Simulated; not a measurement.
# Sn2Li5, a composed functional: a self-consistent calculation at fixed positions

Program: an electronic-structure code (development build), plane waves with its own PAW datasets. The cell is a crystal's, with a point defect. It was generated, and needn't be a real material.

## Input

Lengths are in Å, energies in eV and positions fractional. Keys for the starting density, mixing and convergence are left out.

```yaml
crystal:
  lattice:
    - [2.637337, 4.34612, 0.026615]
    - [-2.320458, 4.163169, 0.089401]
    - [-0.193182, -2.743023, 6.425145]
  atoms:
    - { symbol: Sn, position: [0.087728, 0.030081, 0.206894] }
    - { symbol: Li, position: [0.900599, 0.959066, 0.767652] }
    - { symbol: Li, position: [0.486793, 0.49797, 0.510609] }
    - { symbol: Sn, position: [0.227731, 0.185079, 0.644009] }
    - { symbol: Li, position: [0.7796, 0.78927, 0.36332] }
    - { symbol: Li, position: [0.363782, 0.335107, 0.057838] }
    - { symbol: Li, position: [0.634711, 0.667025, 0.924905] }
kpoints:
  mp_grid: { grid: [3, 3, 2], shift: [0, 0, 0] }
magnetization:
  spin_polarized: false
scf:
  occupations: { method: fermi_dirac }
hamiltonian:
  pseudopotentials: { kind: paw }
  xc:
    exchange: hjs_pbesol
    correlation: pbesol
    exx: { coeff: 0.177, omega: 0.295 }
basis:
  ecutwfc: 420
```

## Result

The hybrid ran on the mesh above. Its free energy and density were then corrected to a 4×5×3 mesh, by adding the change that a PBEsol run showed between the two meshes.

- Free energy: -12953.5047 eV per cell, -1850.5007 eV per atom (its zero depends on the PAW datasets)
- Valence electrons: 43
- k-points at the start of the run: 10
- Spin: not polarised

Electrons near each atom are the smooth valence density's integral over a sphere (radii in Å: Sn 1.40, Li 1.40). The spheres may overlap, only waves up to 11 Å⁻¹ are summed, and the values aren't ionic charges.

| Atom | Electrons |
|---|---|
| Sn 1 | 12.26 |
| Li 2 | 2.65 |
| Li 3 | 2.60 |
| Sn 4 | 12.30 |
| Li 5 | 2.56 |
| Li 6 | 2.65 |
| Li 7 | 2.50 |

Long-wave Fourier components of the smooth valence density, as its integral over the cell times exp(-iG·r), in electrons:

| h k l | d, Å | Re | Im |
|---|---|---|---|
| 0 0 1 | 6.460 | -3.52 | -1.12 |
| 1 0 0 | 4.300 | 7.50 | -12.7 |
| 1 1 -1 | 4.121 | 7.25 | 12.2 |
| 0 1 0 | 4.081 | 12.4 | -8.66 |
| 1 0 -1 | 4.035 | -0.92 | 9.71 |
| 1 1 0 | 3.931 | -0.97 | -9.17 |
| 0 1 -1 | 3.757 | -4.56 | 8.44 |
| 1 0 1 | 3.250 | 2.38 | -2.10 |
| 0 0 2 | 3.230 | -7.33 | -10.8 |
| 0 1 1 | 3.208 | 4.53 | -0.94 |
| 1 1 -2 | 3.147 | 2.23 | 2.87 |
| 1 0 -2 | 2.928 | 2.89 | 7.60 |
| 1 1 1 | 2.905 | 2.75 | -7.79 |
| 0 1 -2 | 2.778 | -0.23 | 7.71 |

This state isn't known to be the ground state.
